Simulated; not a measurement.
# Dy3Ga3Co3, r2SCAN: a self-consistent calculation at fixed positions

Program: an electronic-structure code (development build), plane waves with its own PAW datasets. The cell is disordered. It was generated, and needn't be a real material.

## Input

Lengths are in Å, energies in eV and positions fractional. Keys for the starting density, mixing and convergence are left out.

```yaml
crystal:
  lattice:
    - [6.023997, -1.196366, -0.315761]
    - [-0.263929, 6.044907, 0.447169]
    - [-0.432031, -0.614924, 5.783181]
  atoms:
    - { symbol: Dy, position: [0.456225, 0.354659, 0.354989] }
    - { symbol: Dy, position: [0.253002, 0.523947, 0.833842] }
    - { symbol: Dy, position: [0.1002, 0.993384, 0.964282] }
    - { symbol: Ga, position: [0.712039, 0.924253, 0.233423] }
    - { symbol: Ga, position: [0.857718, 0.19652, 0.584147] }
    - { symbol: Ga, position: [0.123819, 0.694402, 0.352686] }
    - { symbol: Co, position: [0.469532, 0.935424, 0.606471] }
    - { symbol: Co, position: [0.758398, 0.284868, 0.992168] }
    - { symbol: Co, position: [0.730751, 0.629478, 0.752046] }
kpoints:
  mp_grid: { grid: [3, 3, 3], shift: [0.5, 0.0, 0.0] }
magnetization:
  spin_polarized: false
scf:
  occupations: { method: fermi_dirac }
  lower_state_search: standard
hamiltonian:
  pseudopotentials: { kind: paw }
  xc: r2scan
basis:
  ecutwfc: 500
```

## Result

- Free energy: -58601.4500 eV per cell, -6511.2722 eV per atom (its zero depends on the PAW datasets)
- Energy extrapolated to zero smearing: -58600.8717 eV per cell
- Valence electrons: 150
- k-points at the start of the run: 14
- Spin: not polarised

Electrons near each atom are the smooth valence density's integral over a sphere (radii in Å: Dy 1.40, Ga 1.40, Co 1.39). The spheres may overlap, only waves up to 11 Å⁻¹ are summed, and the values aren't ionic charges.

| Atom | Electrons |
|---|---|
| Dy 1 | 17.80 |
| Dy 2 | 17.85 |
| Dy 3 | 17.85 |
| Ga 4 | 11.88 |
| Ga 5 | 12.03 |
| Ga 6 | 11.82 |
| Co 7 | 16.34 |
| Co 8 | 16.28 |
| Co 9 | 16.24 |

Long-wave Fourier components of the smooth valence density, as its integral over the cell times exp(-iG·r), in electrons:

| h k l | d, Å | Re | Im |
|---|---|---|---|
| 1 0 0 | 5.931 | -6.53 | 8.30 |
| 0 1 0 | 5.880 | 0.08 | -2.79 |
| 0 0 1 | 5.792 | 2.60 | 16.2 |
| 1 -1 0 | 4.805 | -7.17 | 3.53 |
| 1 0 -1 | 4.401 | 23.9 | -2.23 |
| 0 1 -1 | 4.246 | 6.67 | 2.72 |
| 0 1 1 | 4.017 | -7.65 | -14.9 |
| 1 0 1 | 3.928 | 20.3 | 4.64 |
| 1 -1 -1 | 3.785 | 19.2 | -0.84 |
| 1 1 0 | 3.743 | 20.0 | 10.8 |
| 1 -1 1 | 3.616 | 1.86 | -8.59 |
| 1 1 -1 | 3.309 | -11.6 | -1.20 |
| 1 1 1 | 3.001 | 47.7 | -13.4 |
| 2 0 0 | 2.966 | -20.6 | -6.33 |

This state isn't known to be the ground state.
